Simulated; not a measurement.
# Be16C7O, r2SCAN: a self-consistent calculation at fixed positions

Program: an electronic-structure code (development build), plane waves with its own PAW datasets. The cell is a crystal's, with a point defect. It was generated, and needn't be a real material.

## Input

Lengths are in Å, energies in eV and positions fractional. Keys for the starting density, mixing and convergence are left out.

```yaml
crystal:
  lattice:
    - [2.124152, -2.119034, 4.25896]
    - [0.007945, -4.290815, -4.289306]
    - [4.267736, 4.274413, 0.008457]
  atoms:
    - { symbol: Be, position: [0.112251, 0.863349, 0.181256] }
    - { symbol: Be, position: [0.120175, 0.883273, 0.691962] }
    - { symbol: Be, position: [0.62525, 0.889929, 0.934442] }
    - { symbol: Be, position: [0.616089, 0.880605, 0.44081] }
    - { symbol: Be, position: [0.117606, 0.376722, 0.181612] }
    - { symbol: Be, position: [0.123122, 0.372546, 0.684266] }
    - { symbol: Be, position: [0.61641, 0.379746, 0.937937] }
    - { symbol: Be, position: [0.629159, 0.377503, 0.44361] }
    - { symbol: Be, position: [0.372552, 0.615522, 0.553882] }
    - { symbol: Be, position: [0.388868, 0.635325, 0.073406] }
    - { symbol: Be, position: [0.871579, 0.617434, 0.317961] }
    - { symbol: Be, position: [0.87415, 0.628413, 0.808714] }
    - { symbol: Be, position: [0.364655, 0.11715, 0.565245] }
    - { symbol: Be, position: [0.364037, 0.125331, 0.060198] }
    - { symbol: Be, position: [0.864857, 0.118302, 0.308402] }
    - { symbol: Be, position: [0.86618, 0.15047, 0.834522] }
    - { symbol: C, position: [0.000891, 0.98963, 0.000533] }
    - { symbol: C, position: [0.9792, 0.977583, 0.497028] }
    - { symbol: C, position: [0.51263, 0.999469, 0.746494] }
    - { symbol: C, position: [0.492725, 0.003856, 0.247951] }
    - { symbol: C, position: [0.984808, 0.489592, 0.997544] }
    - { symbol: C, position: [0.017231, 0.531082, 0.519515] }
    - { symbol: O, position: [0.500346, 0.504275, 0.740202] }
    - { symbol: C, position: [0.518591, 0.498828, 0.237527] }
kpoints:
  mp_grid: { grid: [4, 4, 4], shift: [0.0, 0.5, 0.5] }
magnetization:
  spin_polarized: false
scf:
  occupations: { method: fermi_dirac }
  lower_state_search: "off"
hamiltonian:
  pseudopotentials: { kind: paw }
  xc: r2scan
basis:
  ecutwfc: 500
```

## Result

- Free energy: -3824.8395 eV per cell, -159.3683 eV per atom (its zero depends on the PAW datasets)
- Energy extrapolated to zero smearing: -3824.8179 eV per cell
- Valence electrons: 66
- k-points at the start of the run: 32
- Spin: not polarised

Electrons near each atom are the smooth valence density's integral over a sphere (radii in Å: Be 1.31, C 1.06, O 0.95). The spheres may overlap, only waves up to 11 Å⁻¹ are summed, and the values aren't ionic charges.

| Atom | Electrons |
|---|---|
| Be 1 | 3.31 |
| Be 2 | 3.52 |
| Be 3 | 3.32 |
| Be 4 | 3.46 |
| Be 5 | 3.14 |
| Be 6 | 3.06 |
| Be 7 | 3.47 |
| Be 8 | 3.27 |
| Be 9 | 3.34 |
| Be 10 | 3.13 |
| Be 11 | 3.65 |
| Be 12 | 3.42 |
| Be 13 | 3.13 |
| Be 14 | 3.32 |
| Be 15 | 3.09 |
| Be 16 | 3.57 |
| C 17 | 4.29 |
| C 18 | 4.23 |
| C 19 | 4.30 |
| C 20 | 4.25 |
| C 21 | 4.30 |
| C 22 | 4.29 |
| O 23 | 5.87 |
| C 24 | 4.28 |

Long-wave Fourier components of the smooth valence density, as its integral over the cell times exp(-iG·r), in electrons:

| h k l | d, Å | Re | Im |
|---|---|---|---|
| 0 1 -1 | 5.163 | 0.22 | 0.88 |
| 0 0 1 | 5.150 | 0.09 | 2.21 |
| 0 1 0 | 4.951 | -1.78 | 1.07 |
| 1 0 0 | 4.911 | -1.83 | 1.09 |
| 1 -1 0 | 4.272 | 1.64 | -0.94 |
| 1 -1 1 | 3.916 | -0.80 | 1.37 |
| 1 0 -1 | 3.908 | 0.17 | 1.81 |
| 1 1 -1 | 3.284 | 0.55 | -3.07 |
| 1 0 1 | 3.281 | 0.27 | -1.17 |
| 0 1 -2 | 3.020 | 1.75 | -0.78 |
| 1 1 0 | 3.019 | 1.88 | 0.84 |
| 0 2 -1 | 2.900 | -0.21 | -1.09 |
| 1 -2 1 | 2.897 | 0.28 | -2.46 |
| 0 1 1 | 2.893 | 0.02 | -3.13 |

This state isn't known to be the ground state.
